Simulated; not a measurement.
# O6Tl6Br, a composed functional: a self-consistent calculation at fixed positions

Program: an electronic-structure code (development build), plane waves with its own PAW datasets. The cell is a known structure type with other elements put in, then strained and with its atoms displaced. It was generated, and needn't be a real material.

## Input

Lengths are in Å, energies in eV and positions fractional. Keys for the starting density, mixing and convergence are left out.

```yaml
crystal:
  lattice:
    - [4.847617, 2.805324, 3.159648]
    - [-4.81534, 2.768801, 3.142463]
    - [-0.015492, -5.516044, 3.099566]
  atoms:
    - { symbol: O, position: [0.282193, 0.951096, 0.106655] }
    - { symbol: O, position: [0.126584, 0.287829, 0.957876] }
    - { symbol: O, position: [0.95625, 0.118736, 0.28405] }
    - { symbol: O, position: [0.714966, 0.053711, 0.884986] }
    - { symbol: O, position: [0.884399, 0.714114, 0.04391] }
    - { symbol: O, position: [0.045531, 0.883226, 0.716554] }
    - { symbol: Tl, position: [0.159673, 0.282344, 0.567216] }
    - { symbol: Tl, position: [0.564039, 0.151629, 0.282828] }
    - { symbol: Tl, position: [0.277013, 0.5689, 0.152546] }
    - { symbol: Tl, position: [0.855685, 0.714737, 0.424348] }
    - { symbol: Tl, position: [0.426541, 0.843371, 0.712535] }
    - { symbol: Tl, position: [0.718545, 0.433995, 0.849034] }
    - { symbol: Br, position: [0.995435, 0.005514, 0.007867] }
kpoints:
  mp_grid: { grid: [3, 3, 3], shift: [0.5, 0.5, 0.5] }
magnetization:
  spin_polarized: false
scf:
  occupations: { method: cold, width: 0.0267 }
  lower_state_search: "off"
hamiltonian:
  pseudopotentials: { kind: paw }
  xc:
    exchange: { pbe: { weight: 1.0, kappa: 0.871, mu: 0.207 } }
    correlation: lyp
basis:
  ecutwfc: 420
```

## Result

- Free energy: -74629.2285 eV per cell, -5740.7099 eV per atom (its zero depends on the PAW datasets)
- Energy extrapolated to zero smearing: -74629.2280 eV per cell
- Valence electrons: 121
- k-points at the start of the run: 14
- Spin: not polarised

Electrons near each atom are the smooth valence density's integral over a sphere (radii in Å: O 0.95, Tl 1.40, Br 1.40). The spheres may overlap, only waves up to 11 Å⁻¹ are summed, and the values aren't ionic charges.

| Atom | Electrons |
|---|---|
| O 1 | 5.64 |
| O 2 | 5.65 |
| O 3 | 5.69 |
| O 4 | 5.63 |
| O 5 | 5.65 |
| O 6 | 5.62 |
| Tl 7 | 11.30 |
| Tl 8 | 11.28 |
| Tl 9 | 11.33 |
| Tl 10 | 11.29 |
| Tl 11 | 11.26 |
| Tl 12 | 11.31 |
| Br 13 | 7.00 |

Long-wave Fourier components of the smooth valence density, as its integral over the cell times exp(-iG·r), in electrons:

| h k l | d, Å | Re | Im |
|---|---|---|---|
| 1 0 0 | 6.284 | 10.8 | -1.48 |
| 0 1 0 | 6.242 | 9.71 | -0.05 |
| 0 0 1 | 6.185 | 10.7 | -0.71 |
| 1 -1 0 | 4.831 | 1.94 | -1.12 |
| 1 0 -1 | 4.819 | 2.54 | 1.57 |
| 0 1 -1 | 4.787 | 2.38 | -0.05 |
| 1 1 0 | 4.112 | -3.42 | 0.78 |
| 1 0 1 | 4.088 | -2.62 | -0.33 |
| 0 1 1 | 4.083 | -3.39 | -0.19 |
| 1 1 -1 | 3.815 | -6.59 | -1.07 |
| 1 -1 -1 | 3.814 | -6.13 | 0.12 |
| 1 -1 1 | 3.801 | -5.98 | 0.04 |
| 2 0 0 | 3.142 | -6.62 | 0.52 |
| 1 1 1 | 3.134 | 28.7 | 0.76 |

This state isn't known to be the ground state.
